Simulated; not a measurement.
# O6Mn2Sr2, r2SCAN: a self-consistent calculation at fixed positions

Program: an electronic-structure code (development build), plane waves with its own PAW datasets. The cell is a known structure type with other elements put in, at an estimated volume. It was generated, and needn't be a real material.

## Input

Lengths are in Å, energies in eV and positions fractional. Keys for the starting density, mixing and convergence are left out.

```yaml
crystal:
  lattice:
    - [3.86320313, 3.86320313, 0.0]
    - [0.0, 3.86320313, 3.86320313]
    - [3.86320313, 0.0, 3.86320313]
  atoms:
    - { symbol: O, position: [0.25, 0.75, 0.25], spin: 0.0 }
    - { symbol: O, position: [0.75, 0.25, 0.75], spin: 0.0 }
    - { symbol: O, position: [0.25, 0.25, 0.75], spin: 0.0 }
    - { symbol: O, position: [0.75, 0.75, 0.25], spin: 0.0 }
    - { symbol: O, position: [0.25, 0.75, 0.75], spin: 0.0 }
    - { symbol: O, position: [0.75, 0.25, 0.25], spin: 0.0 }
    - { symbol: Mn, position: [0.0, 0.0, 0.0], spin: 4.5 }
    - { symbol: Mn, position: [0.5, 0.5, 0.5], spin: -4.5 }
    - { symbol: Sr, position: [0.25, 0.25, 0.25], spin: 0.0 }
    - { symbol: Sr, position: [0.75, 0.75, 0.75], spin: 0.0 }
kpoints:
  mp_grid: { grid: [4, 4, 4], shift: [0.0, 0.0, 0.0] }
magnetization:
  spin_polarized: true
scf:
  occupations: { method: gaussian, width: 0.0158 }
hamiltonian:
  pseudopotentials: { kind: paw }
  xc: r2scan
total_charge: 1
basis:
  ecutwfc: 500
```

## Result

- Free energy: -18349.3445 eV per cell, -1834.9344 eV per atom (its zero depends on the PAW datasets)
- Energy extrapolated to zero smearing: -18349.3440 eV per cell
- Valence electrons: 85
- k-points at the start of the run: 8
- Spin: collinear
- Total spin moment of the cell: about -1.0 μB

Electrons near each atom are the smooth valence density's integral over a sphere (radii in Å: O 0.95, Mn 1.40, Sr 1.40). The spheres may overlap, only waves up to 11 Å⁻¹ are summed, and the values aren't ionic charges. The spin moments are the program's own, from other spheres that don't overlap.

| Atom | Electrons | Spin moment, μB |
|---|---|---|
| O 1 | 5.65 | -0.17 |
| O 2 | 5.65 | -0.17 |
| O 3 | 5.65 | -0.17 |
| O 4 | 5.65 | -0.17 |
| O 5 | 5.65 | -0.17 |
| O 6 | 5.65 | -0.17 |
| Mn 7 | 15.33 | 2.45 |
| Mn 8 | 15.34 | -2.41 |
| Sr 9 | 8.00 | 0.01 |
| Sr 10 | 8.00 | 0.01 |

Long-wave Fourier components of the smooth valence density, as its integral over the cell times exp(-iG·r), in electrons:

| h k l | d, Å | Re | Im |
|---|---|---|---|
| 0 1 1 | 3.863 | 21.1 | 0.00 |
| 1 0 1 | 3.863 | 21.1 | 0.00 |
| 1 1 0 | 3.863 | 21.1 | 0.00 |
| 0 1 -1 | 2.732 | 18.9 | 0.00 |
| 1 0 -1 | 2.732 | 18.9 | 0.00 |
| 1 1 2 | 2.732 | 18.9 | 0.00 |
| 1 2 1 | 2.732 | 18.9 | 0.00 |
| 1 -1 0 | 2.732 | 18.9 | 0.00 |
| 2 1 1 | 2.732 | 18.9 | 0.00 |
| 0 0 2 | 2.230 | -10.3 | 0.00 |
| 0 2 0 | 2.230 | -10.3 | 0.00 |
| 2 0 0 | 2.230 | -10.3 | 0.00 |
| 2 2 2 | 2.230 | -10.3 | 0.00 |
| 0 2 2 | 1.932 | 35.6 | 0.00 |

This state isn't known to be the ground state.
